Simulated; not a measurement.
# Ni2Ca6H4, r2SCAN: a self-consistent calculation at fixed positions

Program: an electronic-structure code (development build), plane waves with its own PAW datasets. The cell is a known structure type with other elements put in, at an estimated volume. It was generated, and needn't be a real material.

## Input

Lengths are in Å, energies in eV and positions fractional. Keys for the starting density, mixing and convergence are left out.

```yaml
crystal:
  lattice:
    - [4.26532315, 5.47044851, 0.0]
    - [4.26532315, -5.47044851, 0.0]
    - [0.0, 0.0, -5.02255566]
  atoms:
    - { symbol: Ni, position: [0.69299, 0.30701, 0.75] }
    - { symbol: Ni, position: [0.30701, 0.69299, 0.25] }
    - { symbol: Ca, position: [0.1105, 0.8895, 0.75] }
    - { symbol: Ca, position: [0.8895, 0.1105, 0.25] }
    - { symbol: Ca, position: [0.59063, 0.81357, 0.75] }
    - { symbol: Ca, position: [0.40937, 0.18643, 0.25] }
    - { symbol: Ca, position: [0.81357, 0.59063, 0.25] }
    - { symbol: Ca, position: [0.18643, 0.40937, 0.75] }
    - { symbol: H, position: [0.149, 0.149, 0.0] }
    - { symbol: H, position: [0.851, 0.851, 0.5] }
    - { symbol: H, position: [0.851, 0.851, 0.0] }
    - { symbol: H, position: [0.149, 0.149, 0.5] }
kpoints:
  mp_grid: { grid: [3, 3, 4], shift: [0.0, 0.0, 0.5] }
magnetization:
  spin_polarized: false
scf:
  occupations: { method: fermi_dirac }
  lower_state_search: "off"
hamiltonian:
  pseudopotentials: { kind: paw }
  xc: r2scan
basis:
  ecutwfc: 500
```

## Result

- Free energy: -22686.5181 eV per cell, -1890.5432 eV per atom (its zero depends on the PAW datasets)
- Energy extrapolated to zero smearing: -22686.4334 eV per cell
- Valence electrons: 100
- k-points at the start of the run: 8
- Spin: not polarised

Electrons near each atom are the smooth valence density's integral over a sphere (radii in Å: Ni 1.38, Ca 1.40, H 0.66). The spheres may overlap, only waves up to 11 Å⁻¹ are summed, and the values aren't ionic charges.

| Atom | Electrons |
|---|---|
| Ni 1 | 17.22 |
| Ni 2 | 17.22 |
| Ca 3 | 8.53 |
| Ca 4 | 8.53 |
| Ca 5 | 8.45 |
| Ca 6 | 8.45 |
| Ca 7 | 8.45 |
| Ca 8 | 8.45 |
| H 9 | 0.72 |
| H 10 | 0.72 |
| H 11 | 0.72 |
| H 12 | 0.72 |

Long-wave Fourier components of the smooth valence density, as its integral over the cell times exp(-iG·r), in electrons:

| h k l | d, Å | Re | Im |
|---|---|---|---|
| 0 1 0 | 6.727 | -4.20 | 0.00 |
| 1 0 0 | 6.727 | -4.20 | 0.00 |
| 1 -1 0 | 5.470 | -12.8 | 0.00 |
| 1 1 0 | 4.265 | 21.0 | 0.00 |
| 0 1 1 | 4.025 | 14.7 | 0.00 |
| 0 1 -1 | 4.025 | -14.7 | 0.00 |
| 1 0 1 | 4.025 | -14.7 | 0.00 |
| 1 0 -1 | 4.025 | 14.7 | 0.00 |
| 1 -1 1 | 3.700 | 6.73 | 0.00 |
| 1 -1 -1 | 3.700 | -6.73 | 0.00 |
| 0 2 0 | 3.364 | -23.8 | 0.00 |
| 2 0 0 | 3.364 | -23.8 | 0.00 |
| 1 -2 0 | 3.353 | 25.0 | 0.00 |
| 2 -1 0 | 3.353 | 25.0 | 0.00 |

This state isn't known to be the ground state.
